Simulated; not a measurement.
# B2Os3Lu, a composed functional: a self-consistent calculation at fixed positions

Program: an electronic-structure code (development build), plane waves with its own PAW datasets. The cell is a slab in vacuum. It was generated, and needn't be a real material.

## Input

Lengths are in Å, energies in eV and positions fractional. Keys for the starting density, mixing and convergence are left out.

```yaml
crystal:
  lattice:
    - [5.519232, 0.0, 0.0]
    - [2.920786, -4.793395, 0.0]
    - [0.0, 0.0, 13.154963]
  atoms:
    - { symbol: B, position: [0.685748, 0.639577, 0.060388] }
    - { symbol: B, position: [0.388941, 0.309139, 0.061244] }
    - { symbol: Os, position: [0.041973, 0.42168, 0.177296] }
    - { symbol: Os, position: [0.47682, 0.037551, 0.17242] }
    - { symbol: Os, position: [0.443643, 0.527559, 0.169926] }
    - { symbol: Lu, position: [0.030089, 0.949748, 0.048976] }
kpoints:
  mp_grid: { grid: [4, 4, 1], shift: [0.5, 0.0, 0.0] }
magnetization:
  spin_polarized: false
scf:
  occupations: { method: fermi_dirac }
  lower_state_search: "off"
hamiltonian:
  pseudopotentials: { kind: paw }
  xc: { exchange: r2scan, correlation: pbe }
basis:
  ecutwfc: 500
```

## Result

- Free energy: -49230.9768 eV per cell, -8205.1628 eV per atom (its zero depends on the PAW datasets)
- Energy extrapolated to zero smearing: -49230.8644 eV per cell
- Valence electrons: 79
- k-points at the start of the run: 8
- Spin: not polarised

Electrons near each atom are the smooth valence density's integral over a sphere (radii in Å: B 1.15, Os 1.40, Lu 1.40). The spheres may overlap, only waves up to 11 Å⁻¹ are summed, and the values aren't ionic charges.

| Atom | Electrons |
|---|---|
| B 1 | 2.47 |
| B 2 | 3.07 |
| Os 3 | 15.00 |
| Os 4 | 15.14 |
| Os 5 | 14.96 |
| Lu 6 | 22.66 |

Long-wave Fourier components of the smooth valence density, as its integral over the cell times exp(-iG·r), in electrons:

| h k l | d, Å | Re | Im |
|---|---|---|---|
| 0 0 1 | 13.155 | 50.0 | -50.8 |
| 0 0 2 | 6.577 | -1.88 | -51.4 |
| 1 1 0 | 4.852 | 6.48 | 3.43 |
| 0 1 0 | 4.793 | 6.21 | -0.74 |
| 1 0 0 | 4.713 | 5.72 | -12.8 |
| 1 1 1 | 4.552 | 13.9 | 8.20 |
| 1 1 -1 | 4.552 | 11.3 | -2.16 |
| 0 1 1 | 4.504 | 7.29 | 7.27 |
| 0 1 -1 | 4.504 | 15.5 | -1.67 |
| 1 0 1 | 4.437 | 1.48 | -2.71 |
| 1 0 -1 | 4.437 | 19.8 | -12.2 |
| 0 0 3 | 4.385 | -22.0 | -16.0 |
| 1 1 2 | 3.905 | 23.6 | 0.22 |
| 1 1 -2 | 3.905 | 19.4 | 3.78 |

This state isn't known to be the ground state.
